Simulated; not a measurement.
# Pb4Mg4Ba2, PBEsol: a self-consistent calculation at fixed positions

Program: an electronic-structure code (development build), plane waves with its own PAW datasets. The cell is strained, with displaced atoms. It was generated, and needn't be a real material.

## Input

Lengths are in Å, energies in eV and positions fractional. Keys for the starting density, mixing and convergence are left out.

```yaml
crystal:
  lattice:
    - [4.970761, 0.003167, 0.022873]
    - [0.003167, 4.914656, 0.041125]
    - [0.055397, 0.099605, 12.000631]
  atoms:
    - { symbol: Pb, position: [0.992901, 0.486619, 0.862971] }
    - { symbol: Pb, position: [0.515829, 0.014637, 0.139272] }
    - { symbol: Mg, position: [0.997214, 0.99844, 0.993112] }
    - { symbol: Mg, position: [0.509331, 0.495068, 0.99917] }
    - { symbol: Mg, position: [0.992863, 0.507875, 0.63265] }
    - { symbol: Mg, position: [0.500986, 0.010853, 0.369878] }
    - { symbol: Ba, position: [0.010579, 0.497008, 0.258496] }
    - { symbol: Ba, position: [0.497328, 0.981431, 0.741417] }
    - { symbol: Pb, position: [0.993726, 0.02095, 0.500827] }
    - { symbol: Pb, position: [0.496899, 0.489979, 0.500951] }
kpoints:
  mp_grid: { grid: [4, 4, 2], shift: [0.5, 0.5, 0.5] }
magnetization:
  spin_polarized: false
scf:
  occupations: { method: cold, width: 0.033 }
  lower_state_search: "off"
hamiltonian:
  pseudopotentials: { kind: paw }
  xc: pbesol
basis:
  ecutwfc: 420
```

## Result

- Free energy: -66397.1131 eV per cell, -6639.7113 eV per atom (its zero depends on the PAW datasets)
- Energy extrapolated to zero smearing: -66397.1118 eV per cell
- Valence electrons: 116
- k-points at the start of the run: 16
- Spin: not polarised

Electrons near each atom are the smooth valence density's integral over a sphere (radii in Å: Pb 1.40, Mg 1.40, Ba 1.40). The spheres may overlap, only waves up to 11 Å⁻¹ are summed, and the values aren't ionic charges.

| Atom | Electrons |
|---|---|
| Pb 1 | 12.22 |
| Pb 2 | 12.20 |
| Mg 3 | 8.87 |
| Mg 4 | 8.87 |
| Mg 5 | 9.01 |
| Mg 6 | 9.01 |
| Ba 7 | 7.35 |
| Ba 8 | 7.36 |
| Pb 9 | 12.15 |
| Pb 10 | 12.15 |

Long-wave Fourier components of the smooth valence density, as its integral over the cell times exp(-iG·r), in electrons:

| h k l | d, Å | Re | Im |
|---|---|---|---|
| 0 0 1 | 11.999 | -4.19 | 0.60 |
| 0 0 2 | 6.000 | 21.4 | 0.66 |
| 1 0 0 | 4.971 | 0.03 | 2.35 |
| 0 1 0 | 4.914 | -0.13 | -3.75 |
| 1 0 1 | 4.607 | 0.16 | 17.8 |
| 1 0 -1 | 4.577 | 0.35 | -15.5 |
| 0 1 1 | 4.574 | -1.73 | -15.3 |
| 0 1 -1 | 4.521 | 1.43 | 16.8 |
| 0 0 3 | 4.000 | -5.83 | 1.52 |
| 1 0 2 | 3.845 | 0.81 | 5.55 |
| 0 1 2 | 3.833 | 0.84 | -5.55 |
| 1 0 -2 | 3.810 | -0.82 | -3.61 |
| 0 1 -2 | 3.771 | -0.96 | 1.03 |
| 1 1 0 | 3.497 | -8.40 | 0.68 |

This state isn't known to be the ground state.
